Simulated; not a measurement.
# S4Nb2Cl4, r2SCAN: a self-consistent calculation at fixed positions

Program: an electronic-structure code (development build), plane waves with its own PAW datasets. The cell is a crystal's, with a point defect. It was generated, and needn't be a real material.

## Input

Lengths are in Å, energies in eV and positions fractional. Keys for the starting density, mixing and convergence are left out.

```yaml
crystal:
  lattice:
    - [-0.764341, 0.010952, 6.397332]
    - [-0.388878, -5.64715, 3.188125]
    - [5.993605, 0.013083, 3.200239]
  atoms:
    - { symbol: S, position: [0.858302, 0.004795, 0.320634] }
    - { symbol: S, position: [0.139253, 0.009124, 0.671957] }
    - { symbol: Nb, position: [0.430379, 0.587843, 0.229775] }
    - { symbol: Cl, position: [0.988303, 0.57773, 0.767989] }
    - { symbol: Cl, position: [0.570504, 0.411452, 0.76265] }
    - { symbol: Cl, position: [0.019876, 0.41205, 0.237205] }
    - { symbol: Cl, position: [0.133821, 0.740024, 0.99865] }
    - { symbol: Nb, position: [0.875577, 0.254019, 0.003396] }
    - { symbol: S, position: [0.663561, 0.996866, 0.138304] }
    - { symbol: S, position: [0.341378, 0.995683, 0.856316] }
kpoints:
  mp_grid: { grid: [4, 3, 3], shift: [0.5, 0.0, 0.5] }
magnetization:
  spin_polarized: false
scf:
  occupations: { method: fermi_dirac, width: 0.0319 }
  lower_state_search: "off"
hamiltonian:
  pseudopotentials: { kind: paw }
  xc: r2scan
basis:
  ecutwfc: 500
```

## Result

- Free energy: -17082.6299 eV per cell, -1708.2630 eV per atom (its zero depends on the PAW datasets)
- Energy extrapolated to zero smearing: -17082.6187 eV per cell
- Valence electrons: 78
- k-points at the start of the run: 18
- Spin: not polarised

Electrons near each atom are the smooth valence density's integral over a sphere (radii in Å: S 1.32, Nb 1.40, Cl 1.28). The spheres may overlap, only waves up to 11 Å⁻¹ are summed, and the values aren't ionic charges.

| Atom | Electrons |
|---|---|
| S 1 | 5.40 |
| S 2 | 5.37 |
| Nb 3 | 10.90 |
| Cl 4 | 6.20 |
| Cl 5 | 6.16 |
| Cl 6 | 6.18 |
| Cl 7 | 6.32 |
| Nb 8 | 11.32 |
| S 9 | 5.37 |
| S 10 | 5.36 |

Long-wave Fourier components of the smooth valence density, as the integral over the cell of the density times exp(-iG·r), in electrons:

| h k l | d, Å | Re | Im |
|---|---|---|---|
| 0 0 1 | 6.331 | 21.6 | -4.70 |
| 0 1 0 | 5.653 | -5.65 | -3.07 |
| 1 0 0 | 5.307 | 8.96 | 1.17 |
| 1 1 0 | 5.297 | 16.9 | -4.24 |
| 1 0 1 | 4.922 | 8.98 | 6.26 |
| 1 1 1 | 4.905 | 11.4 | -7.62 |
| 0 1 -1 | 4.222 | -3.38 | -6.39 |
| 0 1 1 | 4.211 | 0.64 | -0.26 |
| 1 1 -1 | 3.544 | 1.56 | 1.47 |
| 1 0 -1 | 3.543 | 0.89 | -0.63 |
| 1 0 2 | 3.212 | 8.67 | 4.83 |
| 1 1 2 | 3.204 | 2.12 | -3.83 |
| 2 1 1 | 3.199 | 3.16 | 2.50 |
| 1 -1 0 | 3.195 | -7.66 | 5.63 |

This state isn't known to be the ground state.
